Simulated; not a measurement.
# O6V2Li2, r2SCAN: a self-consistent calculation at fixed positions

Program: an electronic-structure code (development build), plane waves with its own PAW datasets. The cell is a known structure type with other elements put in, at an estimated volume. It was generated, and needn't be a real material.

## Input

Lengths are in Å, energies in eV and positions fractional. Keys for the starting density, mixing and convergence are left out.

```yaml
crystal:
  lattice:
    - [5.12013098, 0.0, 0.0]
    - [-2.56006549, 4.43416904, 0.0]
    - [0.0, -2.95610897, 4.48409666]
  atoms:
    - { symbol: O, position: [0.1243, 0.4999, 0.2499] }
    - { symbol: O, position: [0.75, 0.8743, 0.2499] }
    - { symbol: O, position: [0.3756, 0.1256, 0.2499] }
    - { symbol: O, position: [0.25, 0.1256, 0.7499] }
    - { symbol: O, position: [0.8756, 0.4999, 0.7499] }
    - { symbol: O, position: [0.6243, 0.8743, 0.7499] }
    - { symbol: V, position: [0.0, 0.0, 0.0] }
    - { symbol: V, position: [0.5, 0.0, 0.5] }
    - { symbol: Li, position: [0.25, 0.5, 0.75] }
    - { symbol: Li, position: [0.75, 0.5, 0.25] }
kpoints:
  mp_grid: { grid: [4, 5, 4], shift: [0.5, 0.5, 0.5] }
magnetization:
  spin_polarized: false
scf:
  occupations: { method: fermi_dirac }
  lower_state_search: "off"
hamiltonian:
  pseudopotentials: { kind: paw }
  xc: r2scan
basis:
  ecutwfc: 500
```

## Result

- Free energy: -9662.9113 eV per cell, -966.2911 eV per atom (its zero depends on the PAW datasets)
- Energy extrapolated to zero smearing: -9662.9098 eV per cell
- Valence electrons: 68
- k-points at the start of the run: 40
- Spin: not polarised

Electrons near each atom are the smooth valence density's integral over a sphere (radii in Å: O 0.95, V 1.40, Li 1.40). The spheres may overlap, only waves up to 11 Å⁻¹ are summed, and the values aren't ionic charges.

| Atom | Electrons |
|---|---|
| O 1 | 5.65 |
| O 2 | 5.65 |
| O 3 | 5.65 |
| O 4 | 5.65 |
| O 5 | 5.65 |
| O 6 | 5.65 |
| V 7 | 12.86 |
| V 8 | 12.86 |
| Li 9 | 3.50 |
| Li 10 | 3.50 |

Long-wave Fourier components of the smooth valence density, as the integral over the cell of the density times exp(-iG·r), in electrons:

| h k l | d, Å | Re | Im |
|---|---|---|---|
| 0 1 0 | 3.702 | 18.2 | 0.00 |
| 1 0 -1 | 3.702 | 18.2 | 0.00 |
| 1 -1 1 | 3.702 | 18.2 | 0.00 |
| 0 1 -2 | 2.680 | 14.9 | 0.01 |
| 1 0 1 | 2.680 | 14.9 | -0.01 |
| 1 -1 -1 | 2.680 | 14.9 | 0.01 |
| 1 1 -1 | 2.560 | 6.37 | 0.00 |
| 1 -2 1 | 2.560 | 6.37 | 0.00 |
| 2 -1 0 | 2.560 | 6.37 | 0.00 |
| 0 0 2 | 2.242 | -11.5 | -0.03 |
| 1 1 0 | 2.223 | -16.7 | -0.01 |
| 1 1 -2 | 2.223 | 16.7 | -0.01 |
| 1 -2 0 | 2.223 | 16.7 | -0.01 |
| 1 -2 2 | 2.223 | -16.7 | -0.01 |

This state isn't known to be the ground state.
